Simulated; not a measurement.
# Te4Se2La2, a composed functional: a self-consistent calculation at fixed positions

Program: an electronic-structure code (development build), plane waves with its own PAW datasets. The cell is strained, with displaced atoms. It was generated, and needn't be a real material.

## Input

Lengths are in Å, energies in eV and positions fractional. Keys for the starting density, mixing and convergence are left out.

```yaml
crystal:
  lattice:
    - [4.530349, -0.166137, -0.064961]
    - [2.756396, -12.19501, 0.295617]
    - [0.065142, 0.111276, -4.382627]
  atoms:
    - { symbol: Te, position: [0.902661, 0.132015, 0.744717] }
    - { symbol: Te, position: [0.037087, 0.874009, 0.329122] }
    - { symbol: Te, position: [0.611097, 0.856699, 0.749835] }
    - { symbol: Te, position: [0.485392, 0.112678, 0.288976] }
    - { symbol: Se, position: [0.233595, 0.42345, 0.755661] }
    - { symbol: Se, position: [0.674247, 0.594756, 0.211807] }
    - { symbol: La, position: [0.119533, 0.649396, 0.787286] }
    - { symbol: La, position: [0.869841, 0.317163, 0.243689] }
kpoints:
  mp_grid: { grid: [3, 1, 3], shift: [0, 0, 0] }
magnetization:
  spin_polarized: false
scf:
  occupations: { method: fermi_dirac }
hamiltonian:
  pseudopotentials: { kind: paw }
  xc:
    exchange: pbe
    correlation: pbe
    exx: { coeff: 0.159, omega: 0.208 }
basis:
  ecutwfc: 420
```

## Result

The hybrid ran on the mesh above. Its free energy and density were then corrected to a 4×2×4 mesh, by adding the change that a PBE run showed between the two meshes.

- Free energy: -51384.7069 eV per cell, -6423.0884 eV per atom (its zero depends on the PAW datasets)
- Valence electrons: 118
- k-points at the start of the run: 5
- Spin: not polarised

Electrons near each atom are the smooth valence density's integral over a sphere (radii in Å: Te 1.40, Se 1.40, La 1.40). The spheres may overlap, only waves up to 11 Å⁻¹ are summed, and the values aren't ionic charges.

| Atom | Electrons |
|---|---|
| Te 1 | 14.13 |
| Te 2 | 14.08 |
| Te 3 | 14.13 |
| Te 4 | 14.06 |
| Se 5 | 15.06 |
| Se 6 | 15.02 |
| La 7 | 8.18 |
| La 8 | 8.09 |

Long-wave Fourier components of the smooth valence density, as the integral over the cell of the density times exp(-iG·r), in electrons:

| h k l | d, Å | Re | Im |
|---|---|---|---|
| 0 1 0 | 12.073 | 5.46 | 2.12 |
| 0 2 0 | 6.036 | 3.39 | -3.44 |
| 1 1 0 | 4.505 | -5.38 | 6.82 |
| 1 0 0 | 4.380 | 4.77 | 9.71 |
| 0 0 1 | 4.376 | -3.72 | 2.10 |
| 0 1 -1 | 4.188 | -12.4 | 3.38 |
| 1 2 0 | 4.079 | 8.80 | 2.82 |
| 0 1 1 | 4.045 | -7.83 | -2.15 |
| 0 3 0 | 4.024 | -21.6 | -0.41 |
| 1 -1 0 | 3.814 | 4.80 | 11.1 |
| 0 2 -1 | 3.638 | 13.5 | -5.24 |
| 0 2 1 | 3.455 | -12.4 | -5.84 |
| 1 3 0 | 3.436 | -16.7 | -1.78 |
| 1 -2 0 | 3.178 | -19.1 | -14.9 |

This state isn't known to be the ground state.
